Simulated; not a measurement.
# CsTeAg5Se2, r2SCAN: a self-consistent calculation at fixed positions

Program: an electronic-structure code (development build), plane waves with its own PAW datasets. The cell is a known structure type with other elements put in, at an estimated volume. It was generated, and needn't be a real material.

## Input

Lengths are in Å, energies in eV and positions fractional. Keys for the starting density, mixing and convergence are left out.

```yaml
crystal:
  lattice:
    - [4.413832, 0.0, 0.0]
    - [0.0, 4.413832, 0.0]
    - [0.0, 0.0, 11.503574]
  atoms:
    - { symbol: Cs, position: [0.5, 0.5, 0.5] }
    - { symbol: Te, position: [0.5, 0.5, 0.0] }
    - { symbol: Ag, position: [0.0, 0.0, 0.0] }
    - { symbol: Ag, position: [0.0, 0.5, 0.19644] }
    - { symbol: Ag, position: [0.5, 0.0, 0.19644] }
    - { symbol: Ag, position: [0.0, 0.5, 0.80356] }
    - { symbol: Ag, position: [0.5, 0.0, 0.80356] }
    - { symbol: Se, position: [0.0, 0.0, 0.31865] }
    - { symbol: Se, position: [0.0, 0.0, 0.68135] }
kpoints:
  mp_grid: { grid: [4, 4, 2], shift: [0.5, 0.5, 0.5] }
magnetization:
  spin_polarized: false
scf:
  occupations: { method: cold, width: 0.0729 }
  lower_state_search: "off"
hamiltonian:
  pseudopotentials: { kind: paw }
  xc: r2scan
basis:
  ecutwfc: 500
```

## Result

- Free energy: -61660.2955 eV per cell, -6851.1439 eV per atom (its zero depends on the PAW datasets)
- Energy extrapolated to zero smearing: -61660.2955 eV per cell
- Valence electrons: 152
- k-points at the start of the run: 3
- Spin: not polarised

Electrons near each atom are the smooth valence density's integral over a sphere (radii in Å: Cs 1.40, Te 1.40, Ag 1.40, Se 1.40). The spheres may overlap, only waves up to 11 Å⁻¹ are summed, and the values aren't ionic charges.

| Atom | Electrons |
|---|---|
| Cs 1 | 6.69 |
| Te 2 | 14.07 |
| Ag 3 | 17.90 |
| Ag 4 | 18.03 |
| Ag 5 | 18.03 |
| Ag 6 | 18.03 |
| Ag 7 | 18.03 |
| Se 8 | 15.12 |
| Se 9 | 15.12 |

Long-wave Fourier components of the smooth valence density, as its integral over the cell times exp(-iG·r), in electrons:

| h k l | d, Å | Re | Im |
|---|---|---|---|
| 0 0 1 | 11.504 | 36.8 | 0.00 |
| 0 0 2 | 5.752 | -34.4 | 0.00 |
| 0 1 0 | 4.414 | 24.7 | 0.00 |
| 1 0 0 | 4.414 | 24.7 | 0.00 |
| 0 1 1 | 4.121 | -2.68 | 0.00 |
| 0 1 -1 | 4.121 | -2.68 | 0.00 |
| 1 0 1 | 4.121 | -2.68 | 0.00 |
| 1 0 -1 | 4.121 | -2.68 | 0.00 |
| 0 0 3 | 3.834 | -3.91 | 0.00 |
| 0 1 2 | 3.502 | -16.1 | 0.00 |
| 0 1 -2 | 3.502 | -16.1 | 0.00 |
| 1 0 2 | 3.502 | -16.1 | 0.00 |
| 1 0 -2 | 3.502 | -16.1 | 0.00 |
| 1 1 0 | 3.121 | -3.74 | 0.00 |

This state isn't known to be the ground state.
